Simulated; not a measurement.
# DyS, r2SCANh: a self-consistent calculation at fixed positions

Program: an electronic-structure code (development build), plane waves with its own PAW datasets. The cell is a known structure type with other elements put in, at an estimated volume. It was generated, and needn't be a real material.

## Input

Lengths are in Å, energies in eV and positions fractional. Keys for the starting density, mixing and convergence are left out.

```yaml
crystal:
  lattice:
    - [0.0, 2.987245, 2.987245]
    - [2.987245, 0.0, 2.987245]
    - [2.987245, 2.987245, 0.0]
  atoms:
    - { symbol: Dy, position: [0.0, 0.0, 0.0], spin: 5.0 }
    - { symbol: S, position: [0.5, 0.5, 0.5] }
kpoints:
  mp_grid: { grid: [3, 3, 3], shift: [0, 0, 0] }
magnetization:
  spin_polarized: true
scf:
  occupations: { method: fermi_dirac, width: 0.1306 }
hamiltonian:
  pseudopotentials: { kind: paw }
  xc: r2scanh
basis:
  ecutwfc: 500
```

## Result

The hybrid ran on the mesh above. Its free energy and density were then corrected to a 5×5×5 mesh, by adding the change that an r2SCAN run showed between the two meshes.

- Free energy: -11526.8490 eV per cell, -5763.4245 eV per atom (its zero depends on the PAW datasets)
- Valence electrons: 26
- Spin: collinear
- Total spin moment of the cell: about 4.4 μB

Electrons near each atom are the smooth valence density's integral over a sphere (radii in Å: Dy 1.40, S 1.32). The spheres may overlap, only waves up to 11 Å⁻¹ are summed, and the values aren't ionic charges. The spin moments are the program's own, from other spheres that don't overlap.

| Atom | Electrons | Spin moment, μB |
|---|---|---|
| Dy 1 | 17.76 | 4.46 |
| S 2 | 5.35 | -0.03 |

Long-wave Fourier components of the smooth valence density, as its integral over the cell times exp(-iG·r), in electrons:

| h k l | d, Å | Re | Im |
|---|---|---|---|
| 0 0 1 | 3.449 | 10.5 | 0.00 |
| 0 1 0 | 3.449 | 10.5 | 0.00 |
| 1 0 0 | 3.449 | 10.5 | 0.00 |
| 1 1 1 | 3.449 | 10.5 | 0.00 |
| 0 1 1 | 2.987 | 15.3 | 0.00 |
| 1 0 1 | 2.987 | 15.3 | 0.00 |
| 1 1 0 | 2.987 | 15.3 | 0.00 |
| 0 1 -1 | 2.112 | 10.3 | 0.00 |
| 1 0 -1 | 2.112 | 10.3 | 0.00 |
| 1 1 2 | 2.112 | 10.3 | 0.00 |
| 1 2 1 | 2.112 | 10.3 | 0.00 |
| 1 -1 0 | 2.112 | 10.3 | 0.00 |
| 2 1 1 | 2.112 | 10.3 | 0.00 |
| 0 1 2 | 1.801 | 7.29 | 0.00 |

This state isn't known to be the ground state. A hybrid can settle in a wrong state on a partly filled d or f shell, so these values are doubtful.
